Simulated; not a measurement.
# Cd2P2S6, r2SCAN: a self-consistent calculation at fixed positions

Program: an electronic-structure code (development build), plane waves with its own PAW datasets. The cell is strained, with displaced atoms. It was generated, and needn't be a real material.

## Input

Lengths are in Å, energies in eV and positions fractional. Keys for the starting density, mixing and convergence are left out.

```yaml
crystal:
  lattice:
    - [3.103257, 5.346928, 0.00358]
    - [-3.062485, 5.323388, 0.01511]
    - [-3.088111, 1.777876, 6.447657]
  atoms:
    - { symbol: Cd, position: [0.310928, 0.366045, 0.979904] }
    - { symbol: Cd, position: [0.681036, 0.64011, 0.0213] }
    - { symbol: P, position: [0.052171, 0.884886, 0.179557] }
    - { symbol: P, position: [0.939094, 0.12224, 0.826027] }
    - { symbol: S, position: [0.758938, 0.136724, 0.254536] }
    - { symbol: S, position: [0.105551, 0.510327, 0.25959] }
    - { symbol: S, position: [0.388686, 0.83826, 0.264139] }
    - { symbol: S, position: [0.229176, 0.85558, 0.739624] }
    - { symbol: S, position: [0.915507, 0.488972, 0.745186] }
    - { symbol: S, position: [0.605111, 0.163663, 0.750814] }
kpoints:
  mp_grid: { grid: [4, 4, 3], shift: [0.0, 0.0, 0.0] }
magnetization:
  spin_polarized: false
scf:
  occupations: { method: fermi_dirac, width: 0.0572 }
  lower_state_search: "off"
hamiltonian:
  pseudopotentials: { kind: paw }
  xc: r2scan
basis:
  ecutwfc: 500
```

## Result

- Free energy: -23494.6415 eV per cell, -2349.4642 eV per atom (its zero depends on the PAW datasets)
- Energy extrapolated to zero smearing: -23494.6415 eV per cell
- Valence electrons: 86
- k-points at the start of the run: 26
- Spin: not polarised

Electrons near each atom are the smooth valence density's integral over a sphere (radii in Å: Cd 1.40, P 1.39, S 1.32). The spheres may overlap, only waves up to 11 Å⁻¹ are summed, and the values aren't ionic charges.

| Atom | Electrons |
|---|---|
| Cd 1 | 18.73 |
| Cd 2 | 18.63 |
| P 3 | 5.72 |
| P 4 | 5.54 |
| S 5 | 5.54 |
| S 6 | 5.56 |
| S 7 | 5.47 |
| S 8 | 5.45 |
| S 9 | 5.52 |
| S 10 | 5.50 |

Long-wave Fourier components of the smooth valence density, as the integral over the cell of the density times exp(-iG·r), in electrons:

| h k l | d, Å | Re | Im |
|---|---|---|---|
| 0 0 1 | 6.439 | 37.8 | -0.19 |
| 1 0 0 | 5.159 | -5.97 | -0.79 |
| 1 1 0 | 5.138 | -7.13 | 0.88 |
| 0 1 1 | 5.136 | -11.1 | -0.53 |
| 1 0 -1 | 4.687 | -10.8 | -0.30 |
| 1 1 1 | 4.677 | -12.1 | 0.11 |
| 0 1 0 | 4.651 | -15.6 | 0.41 |
| 0 1 2 | 3.585 | -13.5 | 0.25 |
| 1 0 1 | 3.584 | -8.98 | 0.60 |
| 1 1 -1 | 3.574 | -10.3 | 0.36 |
| 0 0 2 | 3.219 | 7.69 | 0.38 |
| 1 0 -2 | 3.135 | -19.0 | 0.00 |
| 1 1 2 | 3.134 | -20.0 | -0.76 |
| 0 1 -1 | 3.119 | -22.3 | 0.15 |

This state isn't known to be the ground state.
